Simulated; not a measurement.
# Pt4Hg2Se6, r2SCAN: a self-consistent calculation at fixed positions

Program: an electronic-structure code (development build), plane waves with its own PAW datasets. The cell is strained, with displaced atoms. It was generated, and needn't be a real material.

## Input

Lengths are in Å, energies in eV and positions fractional. Keys for the starting density, mixing and convergence are left out.

```yaml
crystal:
  lattice:
    - [7.327551, -0.165132, -0.00564]
    - [-0.165132, 7.263627, 0.102826]
    - [-0.004065, 0.074107, 5.238816]
  atoms:
    - { symbol: Pt, position: [0.010128, 0.006211, 0.008611] }
    - { symbol: Pt, position: [0.479317, 0.998935, 0.968196] }
    - { symbol: Pt, position: [0.993583, 0.509742, 0.008688] }
    - { symbol: Pt, position: [0.517869, 0.516286, 0.010018] }
    - { symbol: Hg, position: [0.333319, 0.636752, 0.395072] }
    - { symbol: Hg, position: [0.691443, 0.347238, 0.620427] }
    - { symbol: Se, position: [0.831491, 0.194401, 0.245722] }
    - { symbol: Se, position: [0.815195, 0.656065, 0.234912] }
    - { symbol: Se, position: [0.361736, 0.199148, 0.24439] }
    - { symbol: Se, position: [0.17296, 0.809433, 0.787944] }
    - { symbol: Se, position: [0.658858, 0.836344, 0.729152] }
    - { symbol: Se, position: [0.18325, 0.346117, 0.708363] }
kpoints:
  mp_grid: { grid: [3, 3, 4], shift: [0.5, 0.0, 0.0] }
magnetization:
  spin_polarized: false
scf:
  occupations: { method: gaussian, width: 0.0822 }
  lower_state_search: "off"
hamiltonian:
  pseudopotentials: { kind: paw }
  xc: r2scan
basis:
  ecutwfc: 500
```

## Result

- Free energy: -110667.6231 eV per cell, -9222.3019 eV per atom (its zero depends on the PAW datasets)
- Energy extrapolated to zero smearing: -110667.6132 eV per cell
- Valence electrons: 208
- k-points at the start of the run: 19
- Spin: not polarised

Electrons near each atom are the smooth valence density's integral over a sphere (radii in Å: Pt 1.40, Hg 1.40, Se 1.40). The spheres may overlap, only waves up to 11 Å⁻¹ are summed, and the values aren't ionic charges.

| Atom | Electrons |
|---|---|
| Pt 1 | 17.04 |
| Pt 2 | 17.13 |
| Pt 3 | 17.21 |
| Pt 4 | 16.78 |
| Hg 5 | 18.54 |
| Hg 6 | 18.57 |
| Se 7 | 15.10 |
| Se 8 | 15.34 |
| Se 9 | 15.02 |
| Se 10 | 15.14 |
| Se 11 | 15.10 |
| Se 12 | 14.90 |

Long-wave Fourier components of the smooth valence density, as the integral over the cell of the density times exp(-iG·r), in electrons:

| h k l | d, Å | Re | Im |
|---|---|---|---|
| 1 0 0 | 7.322 | -7.04 | 1.54 |
| 0 1 0 | 7.256 | -16.1 | -0.42 |
| 1 -1 0 | 5.274 | -4.80 | -1.07 |
| 0 0 1 | 5.237 | 34.4 | 0.77 |
| 1 1 0 | 5.041 | 6.02 | -3.26 |
| 0 1 1 | 4.305 | 6.10 | 12.7 |
| 1 0 -1 | 4.261 | 4.76 | 1.16 |
| 1 0 1 | 4.258 | 19.1 | -1.92 |
| 0 1 -1 | 4.191 | 25.9 | -0.30 |
| 1 -1 -1 | 3.756 | 12.8 | -5.65 |
| 1 -1 1 | 3.678 | -0.03 | -19.8 |
| 1 1 1 | 3.667 | -13.5 | -8.40 |
| 2 0 0 | 3.661 | -4.47 | 3.75 |
| 0 2 0 | 3.628 | 0.83 | -1.56 |

This state isn't known to be the ground state.
